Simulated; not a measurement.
# Cd2MnSnTe4, a composed functional: a self-consistent calculation at fixed positions

Program: an electronic-structure code (development build), plane waves with its own PAW datasets. The cell is a known structure type with other elements put in, at an estimated volume. It was generated, and needn't be a real material.

## Input

Lengths are in Å, energies in eV and positions fractional. Keys for the starting density, mixing and convergence are left out.

```yaml
crystal:
  lattice:
    - [-4.178145, 4.178145, 3.514363]
    - [4.178145, -4.178145, 3.514363]
    - [4.178145, 4.178145, -3.514363]
  atoms:
    - { symbol: Cd, position: [0.5, 0.0, 0.5] }
    - { symbol: Cd, position: [0.0, 0.5, 0.5] }
    - { symbol: Mn, position: [0.5, 0.5, 0.0] }
    - { symbol: Sn, position: [0.0, 0.0, 0.0] }
    - { symbol: Te, position: [0.4262, 0.4262, 0.3588] }
    - { symbol: Te, position: [0.5738, 0.9326, 0.0] }
    - { symbol: Te, position: [0.0674, 0.0674, 0.6412] }
    - { symbol: Te, position: [0.9326, 0.5738, 0.0] }
kpoints:
  mp_grid: { grid: [4, 4, 3], shift: [0.5, 0.5, 0.0] }
magnetization:
  spin_polarized: false
scf:
  occupations: { method: fermi_dirac }
  lower_state_search: "off"
hamiltonian:
  pseudopotentials: { kind: paw }
  xc: { exchange: { rpbe: 0.33, slater: 0.67 }, correlation: pbe }
basis:
  ecutwfc: 420
```

## Result

- Free energy: -53354.0079 eV per cell, -6669.2510 eV per atom (its zero depends on the PAW datasets)
- Energy extrapolated to zero smearing: -53353.8311 eV per cell
- Valence electrons: 133
- k-points at the start of the run: 16
- Spin: not polarised

Electrons near each atom are the smooth valence density's integral over a sphere (radii in Å: Cd 1.40, Mn 1.40, Sn 1.40, Te 1.40). The spheres may overlap, only waves up to 11 Å⁻¹ are summed, and the values aren't ionic charges.

| Atom | Electrons |
|---|---|
| Cd 1 | 18.51 |
| Cd 2 | 18.51 |
| Mn 3 | 14.06 |
| Sn 4 | 12.31 |
| Te 5 | 14.01 |
| Te 6 | 14.01 |
| Te 7 | 14.01 |
| Te 8 | 14.01 |

Long-wave Fourier components of the smooth valence density, as its integral over the cell times exp(-iG·r), in electrons:

| h k l | d, Å | Re | Im |
|---|---|---|---|
| 0 0 1 | 5.909 | -0.29 | 0.00 |
| 1 -1 0 | 5.909 | -0.29 | 0.00 |
| 0 1 0 | 5.379 | -1.31 | 0.00 |
| 0 1 -1 | 5.379 | -1.31 | 0.00 |
| 1 0 0 | 5.379 | -1.31 | 0.00 |
| 1 0 -1 | 5.379 | -1.31 | 0.00 |
| 1 -1 1 | 4.178 | 24.6 | 0.00 |
| 1 -1 -1 | 4.178 | 24.6 | 0.00 |
| 1 1 -1 | 3.514 | 7.50 | 0.00 |
| 0 1 1 | 3.300 | -2.38 | 28.3 |
| 0 1 -2 | 3.300 | -2.38 | 28.3 |
| 1 0 1 | 3.300 | -2.38 | 28.3 |
| 1 0 -2 | 3.300 | -2.38 | 28.3 |
| 1 -2 0 | 3.300 | -2.39 | 28.3 |

This state isn't known to be the ground state.
